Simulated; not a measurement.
# TmPd, PBE0: a self-consistent calculation at fixed positions

Program: an electronic-structure code (development build), plane waves with its own PAW datasets. The cell is a known structure type with other elements put in, at an estimated volume. It was generated, and needn't be a real material.

## Input

Lengths are in Å, energies in eV and positions fractional. Keys for the starting density, mixing and convergence are left out.

```yaml
crystal:
  lattice:
    - [3.378972, 0.0, 0.0]
    - [0.0, 3.378972, 0.0]
    - [0.0, 0.0, 3.378972]
  atoms:
    - { symbol: Tm, position: [0.5, 0.5, 0.5] }
    - { symbol: Pd, position: [0.0, 0.0, 0.0] }
kpoints:
  mp_grid: { grid: [3, 3, 3], shift: [0, 0, 0] }
magnetization:
  spin_polarized: false
scf:
  occupations: { method: fermi_dirac }
hamiltonian:
  pseudopotentials: { kind: paw }
  xc: pbe0
basis:
  ecutwfc: 420
```

## Result

The hybrid ran on the mesh above. Its free energy and density were then corrected to a 5×5×5 mesh, by adding the change that a PBE run showed between the two meshes.

- Free energy: -19882.7679 eV per cell, -9941.3839 eV per atom (its zero depends on the PAW datasets)
- Valence electrons: 41
- Spin: not polarised

Electrons near each atom are the smooth valence density's integral over a sphere (radii in Å: Tm 1.40, Pd 1.40). The spheres may overlap, only waves up to 11 Å⁻¹ are summed, and the values aren't ionic charges.

| Atom | Electrons |
|---|---|
| Tm 1 | 20.93 |
| Pd 2 | 17.46 |

Long-wave Fourier components of the smooth valence density, as its integral over the cell times exp(-iG·r), in electrons:

| h k l | d, Å | Re | Im |
|---|---|---|---|
| 0 0 1 | 3.379 | -4.03 | 0.00 |
| 0 1 0 | 3.379 | -3.96 | 0.00 |
| 1 0 0 | 3.379 | -4.03 | 0.00 |
| 0 1 1 | 2.389 | 22.9 | 0.00 |
| 0 1 -1 | 2.389 | 22.9 | 0.00 |
| 1 0 1 | 2.389 | 22.9 | 0.00 |
| 1 0 -1 | 2.389 | 22.9 | 0.00 |
| 1 1 0 | 2.389 | 22.9 | 0.00 |
| 1 -1 0 | 2.389 | 22.9 | 0.00 |
| 1 1 1 | 1.951 | -4.32 | 0.00 |
| 1 1 -1 | 1.951 | -4.32 | 0.00 |
| 1 -1 1 | 1.951 | -4.32 | 0.00 |
| 1 -1 -1 | 1.951 | -4.32 | 0.00 |
| 0 0 2 | 1.690 | 15.1 | 0.00 |

A later search on this cell and these settings reached a lower state, so the state above isn't the ground state.
